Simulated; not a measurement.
# Sb4Rb4Mn4, PBE: a self-consistent calculation at fixed positions

Program: an electronic-structure code (development build), plane waves with its own PAW datasets. The cell is strained, with displaced atoms. It was generated, and needn't be a real material.

## Input

Lengths are in Å, energies in eV and positions fractional. Keys for the starting density, mixing and convergence are left out.

```yaml
crystal:
  lattice:
    - [9.715623, 0.012671, 0.012065]
    - [0.006336, 4.86742, -0.007051]
    - [4.8686, -0.006274, 8.728862]
  atoms:
    - { symbol: Sb, position: [0.426557, 0.515874, 0.179403] }
    - { symbol: Sb, position: [0.909449, 0.512252, 0.172416] }
    - { symbol: Sb, position: [0.351517, 0.978413, 0.826865] }
    - { symbol: Sb, position: [0.855671, 0.011773, 0.816922] }
    - { symbol: Rb, position: [0.168271, 0.491337, 0.65424] }
    - { symbol: Rb, position: [0.65793, 0.519616, 0.667907] }
    - { symbol: Rb, position: [0.084032, 0.987712, 0.344912] }
    - { symbol: Rb, position: [0.559854, 0.021715, 0.355885] }
    - { symbol: Mn, position: [0.985831, 0.99033, 0.006217] }
    - { symbol: Mn, position: [0.506661, 0.032722, 0.993187] }
    - { symbol: Mn, position: [0.255508, 0.486881, 0.996675] }
    - { symbol: Mn, position: [0.740327, 0.503156, 0.000544] }
kpoints:
  mp_grid: { grid: [2, 4, 2], shift: [0.0, 0.5, 0.0] }
magnetization:
  spin_polarized: false
scf:
  occupations: { method: fermi_dirac }
  lower_state_search: "off"
hamiltonian:
  pseudopotentials: { kind: paw }
  xc: pbe
basis:
  ecutwfc: 420
```

## Result

- Free energy: -54597.0565 eV per cell, -4549.7547 eV per atom (its zero depends on the PAW datasets)
- Energy extrapolated to zero smearing: -54596.6194 eV per cell
- Valence electrons: 156
- k-points at the start of the run: 8
- Spin: not polarised

Electrons near each atom are the smooth valence density's integral over a sphere (radii in Å: Sb 1.40, Rb 1.40, Mn 1.40). The spheres may overlap, only waves up to 11 Å⁻¹ are summed, and the values aren't ionic charges.

| Atom | Electrons |
|---|---|
| Sb 1 | 13.10 |
| Sb 2 | 13.07 |
| Sb 3 | 13.09 |
| Sb 4 | 13.09 |
| Rb 5 | 7.46 |
| Rb 6 | 7.47 |
| Rb 7 | 7.45 |
| Rb 8 | 7.46 |
| Mn 9 | 14.01 |
| Mn 10 | 14.00 |
| Mn 11 | 13.96 |
| Mn 12 | 14.03 |

Long-wave Fourier components of the smooth valence density, as the integral over the cell of the density times exp(-iG·r), in electrons:

| h k l | d, Å | Re | Im |
|---|---|---|---|
| 0 0 1 | 8.723 | 64.3 | 1.12 |
| 1 0 1 | 8.497 | -0.77 | 2.85 |
| 1 0 0 | 8.479 | -2.83 | 1.59 |
| 1 0 2 | 4.995 | 1.95 | -2.64 |
| 1 0 -1 | 4.984 | -1.19 | 2.86 |
| 0 1 0 | 4.867 | -0.32 | 0.27 |
| 2 0 1 | 4.858 | 0.16 | 3.52 |
| 0 0 2 | 4.361 | 12.4 | 0.77 |
| 0 1 -1 | 4.256 | -1.98 | -22.1 |
| 2 0 2 | 4.248 | -5.28 | -19.6 |
| 0 1 1 | 4.245 | -0.50 | 19.6 |
| 2 0 0 | 4.240 | 7.18 | 22.1 |
| 1 1 0 | 4.228 | 2.53 | 1.98 |
| 1 1 1 | 4.225 | 1.63 | 2.03 |

This state isn't known to be the ground state. Spin polarisation was switched off, and a magnetic state may lie much lower.
